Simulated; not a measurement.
# Sn2Al2Y3, a composed functional: a self-consistent calculation at fixed positions

Program: an electronic-structure code (development build), plane waves with its own PAW datasets. The cell is a known structure type with other elements put in, at an estimated volume, with no exact symmetry. It was generated, and needn't be a real material.

## Input

Lengths are in Å, energies in eV and positions fractional. Keys for the starting density, mixing and convergence are left out.

```yaml
crystal:
  lattice:
    - [0.11953134, -0.09624102, 4.66380465]
    - [4.29019211, -0.10393547, 0.10795104]
    - [1.85493858, 9.842465, -2.47059353]
  atoms:
    - { symbol: Sn, position: [0.341307, 0.619475, 0.720702] }
    - { symbol: Sn, position: [0.661025, 0.383801, 0.288258] }
    - { symbol: Al, position: [0.429663, 0.070664, 0.874904] }
    - { symbol: Al, position: [0.566439, 0.937709, 0.133955] }
    - { symbol: "Y", position: [0.00721, 0.51204, 0.006881] }
    - { symbol: "Y", position: [0.157366, 0.80906, 0.37101] }
    - { symbol: "Y", position: [0.798402, 0.156565, 0.644733] }
kpoints:
  mp_grid: { grid: [4, 4, 2], shift: [0.0, 0.0, 0.5] }
magnetization:
  spin_polarized: false
scf:
  occupations: { method: fermi_dirac, width: 0.0125 }
  lower_state_search: "off"
hamiltonian:
  pseudopotentials: { kind: paw }
  xc: { exchange: { pbe: 0.43, b88: 0.57 }, correlation: pbesol }
basis:
  ecutwfc: 420
```

## Result

- Free energy: -24766.8986 eV per cell, -3538.1284 eV per atom (its zero depends on the PAW datasets)
- Energy extrapolated to zero smearing: -24766.8966 eV per cell
- Valence electrons: 67
- k-points at the start of the run: 16
- Spin: not polarised

Electrons near each atom are the smooth valence density's integral over a sphere (radii in Å: Sn 1.40, Al 1.40, Y 1.40). The spheres may overlap, only waves up to 11 Å⁻¹ are summed, and the values aren't ionic charges.

| Atom | Electrons |
|---|---|
| Sn 1 | 12.44 |
| Sn 2 | 12.44 |
| Al 3 | 2.16 |
| Al 4 | 2.16 |
| Y 5 | 8.72 |
| Y 6 | 8.78 |
| Y 7 | 8.77 |

Long-wave Fourier components of the smooth valence density, as its integral over the cell times exp(-iG·r), in electrons:

| h k l | d, Å | Re | Im |
|---|---|---|---|
| 0 0 1 | 9.832 | -5.03 | 0.27 |
| 0 0 2 | 4.916 | -15.0 | 0.71 |
| 1 0 -1 | 4.571 | -4.61 | 0.71 |
| 1 0 0 | 4.493 | -0.30 | 0.61 |
| 0 1 0 | 4.225 | -13.4 | 1.36 |
| 0 1 1 | 4.145 | -9.61 | 1.43 |
| 1 0 -2 | 3.867 | 9.96 | -2.03 |
| 1 0 1 | 3.729 | 11.4 | -2.35 |
| 0 1 -1 | 3.663 | -2.19 | -1.46 |
| 0 1 2 | 3.512 | 0.77 | -0.36 |
| 0 0 3 | 3.277 | 24.7 | -2.97 |
| 1 1 0 | 3.233 | 20.8 | 3.17 |
| 1 1 -1 | 3.129 | -11.9 | -1.55 |
| 1 -1 -1 | 3.078 | 20.9 | 0.93 |

This state isn't known to be the ground state.
